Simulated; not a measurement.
# Ge2Os6, a composed functional: a self-consistent calculation at fixed positions

Program: an electronic-structure code (development build), plane waves with its own PAW datasets. The cell is a known structure type with other elements put in, at an estimated volume. It was generated, and needn't be a real material.

## Input

Lengths are in Å, energies in eV and positions fractional. Keys for the starting density, mixing and convergence are left out.

```yaml
crystal:
  lattice:
    - [5.25044382, 0.0, 0.0]
    - [0.0, 4.22096436, 0.0]
    - [0.0, 0.0, 4.44177753]
  atoms:
    - { symbol: Ge, position: [0.0, 0.0, 0.33] }
    - { symbol: Ge, position: [0.5, 0.5, 0.67] }
    - { symbol: Os, position: [0.25, 0.0, 0.833] }
    - { symbol: Os, position: [0.75, 0.0, 0.833] }
    - { symbol: Os, position: [0.75, 0.5, 0.167] }
    - { symbol: Os, position: [0.25, 0.5, 0.167] }
    - { symbol: Os, position: [0.0, 0.5, 0.67] }
    - { symbol: Os, position: [0.5, 0.0, 0.33] }
kpoints:
  mp_grid: { grid: [4, 4, 4], shift: [0.0, 0.0, 0.5] }
magnetization:
  spin_polarized: false
scf:
  occupations: { method: fermi_dirac }
  lower_state_search: "off"
hamiltonian:
  pseudopotentials: { kind: paw }
  xc: { exchange: { slater: 0.53, pbe: 0.47 }, correlation: pbe }
basis:
  ecutwfc: 420
```

## Result

- Free energy: -75644.6574 eV per cell, -9455.5822 eV per atom (its zero depends on the PAW datasets)
- Energy extrapolated to zero smearing: -75644.5647 eV per cell
- Valence electrons: 124
- k-points at the start of the run: 18
- Spin: not polarised

Electrons near each atom are the smooth valence density's integral over a sphere (radii in Å: Ge 1.40, Os 1.40). The spheres may overlap, only waves up to 11 Å⁻¹ are summed, and the values aren't ionic charges.

| Atom | Electrons |
|---|---|
| Ge 1 | 13.99 |
| Ge 2 | 13.99 |
| Os 3 | 15.65 |
| Os 4 | 15.65 |
| Os 5 | 15.65 |
| Os 6 | 15.65 |
| Os 7 | 15.70 |
| Os 8 | 15.70 |

Long-wave Fourier components of the smooth valence density, as its integral over the cell times exp(-iG·r), in electrons:

| h k l | d, Å | Re | Im |
|---|---|---|---|
| 0 0 1 | 4.442 | 1.46 | 0.00 |
| 1 0 1 | 3.391 | 0.00 | -0.18 |
| 1 0 -1 | 3.391 | 0.00 | 0.18 |
| 1 1 0 | 3.290 | 0.40 | 0.00 |
| 1 -1 0 | 3.290 | 0.40 | 0.00 |
| 0 1 1 | 3.060 | 0.00 | -1.21 |
| 0 1 -1 | 3.060 | 0.00 | 1.21 |
| 1 1 1 | 2.644 | -1.01 | 0.00 |
| 1 1 -1 | 2.644 | -1.01 | 0.00 |
| 1 -1 1 | 2.644 | -1.01 | 0.00 |
| 1 -1 -1 | 2.644 | -1.01 | 0.00 |
| 2 0 0 | 2.625 | 2.18 | 0.00 |
| 2 0 1 | 2.260 | -26.3 | 0.00 |
| 2 0 -1 | 2.260 | -26.3 | 0.00 |

This state isn't known to be the ground state.
